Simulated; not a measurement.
# Te4In4Br4, r2SCAN: a self-consistent calculation at fixed positions

Program: an electronic-structure code (development build), plane waves with its own PAW datasets. The cell matches entry 1524712 of the Crystallography Open Database, at 1.005 times its volume per atom.

## Input

Lengths are in Å, energies in eV and positions fractional. Keys for the starting density, mixing and convergence are left out.

```yaml
crystal:
  lattice:
    - [7.362403, 0.0, 0.0]
    - [0.0, 7.589787, 0.0]
    - [3.489308, 0.0, 7.405396]
  atoms:
    - { symbol: Te, position: [0.7758, 0.1308, 0.4414] }
    - { symbol: Te, position: [0.7242, 0.6308, 0.0586] }
    - { symbol: Te, position: [0.2242, 0.8692, 0.5586] }
    - { symbol: Te, position: [0.2758, 0.3692, 0.9414] }
    - { symbol: In, position: [0.8575, 0.3006, 0.1181] }
    - { symbol: In, position: [0.6425, 0.8006, 0.3819] }
    - { symbol: In, position: [0.1425, 0.6994, 0.8819] }
    - { symbol: In, position: [0.3575, 0.1994, 0.6181] }
    - { symbol: Br, position: [0.767, 0.1026, 0.9163] }
    - { symbol: Br, position: [0.733, 0.6026, 0.5837] }
    - { symbol: Br, position: [0.233, 0.8974, 0.0837] }
    - { symbol: Br, position: [0.267, 0.3974, 0.4163] }
kpoints:
  mp_grid: { grid: [3, 3, 3], shift: [0.5, 0.5, 0.5] }
magnetization:
  spin_polarized: false
scf:
  occupations: { method: methfessel_paxton, width: 0.0175 }
  lower_state_search: "off"
hamiltonian:
  pseudopotentials: { kind: paw }
  xc: r2scan
basis:
  ecutwfc: 500
```

## Result

- Free energy: -61606.5765 eV per cell, -5133.8814 eV per atom (its zero depends on the PAW datasets)
- Energy extrapolated to zero smearing: -61606.5765 eV per cell
- Valence electrons: 144
- k-points at the start of the run: 10
- Spin: not polarised

Electrons near each atom are the smooth valence density's integral over a sphere (radii in Å: Te 1.40, In 1.40, Br 1.40). The spheres may overlap, only waves up to 11 Å⁻¹ are summed, and the values aren't ionic charges.

| Atom | Electrons |
|---|---|
| Te 1 | 14.13 |
| Te 2 | 14.13 |
| Te 3 | 14.13 |
| Te 4 | 14.13 |
| In 5 | 11.44 |
| In 6 | 11.44 |
| In 7 | 11.44 |
| In 8 | 11.44 |
| Br 9 | 6.10 |
| Br 10 | 6.10 |
| Br 11 | 6.10 |
| Br 12 | 6.10 |

Long-wave Fourier components of the smooth valence density, as the integral over the cell of the density times exp(-iG·r), in electrons:

| h k l | d, Å | Re | Im |
|---|---|---|---|
| 1 0 1 | 6.524 | 46.2 | 0.00 |
| 0 1 1 | 5.300 | -28.3 | 0.00 |
| 0 1 -1 | 5.300 | -28.3 | 0.00 |
| 1 1 0 | 5.006 | -0.61 | 0.00 |
| 1 -1 0 | 5.006 | -0.61 | 0.00 |
| 1 1 1 | 4.947 | -19.5 | 0.00 |
| 1 -1 1 | 4.947 | 19.5 | 0.00 |
| 1 0 -1 | 4.150 | -15.8 | 0.00 |
| 0 2 0 | 3.795 | -27.5 | 0.00 |
| 0 0 2 | 3.703 | 43.7 | 0.00 |
| 1 1 -1 | 3.641 | 12.8 | 0.00 |
| 1 -1 -1 | 3.641 | -12.8 | 0.00 |
| 1 1 2 | 3.574 | -34.9 | 0.00 |
| 1 -1 2 | 3.574 | -34.9 | 0.00 |

This state isn't known to be the ground state.
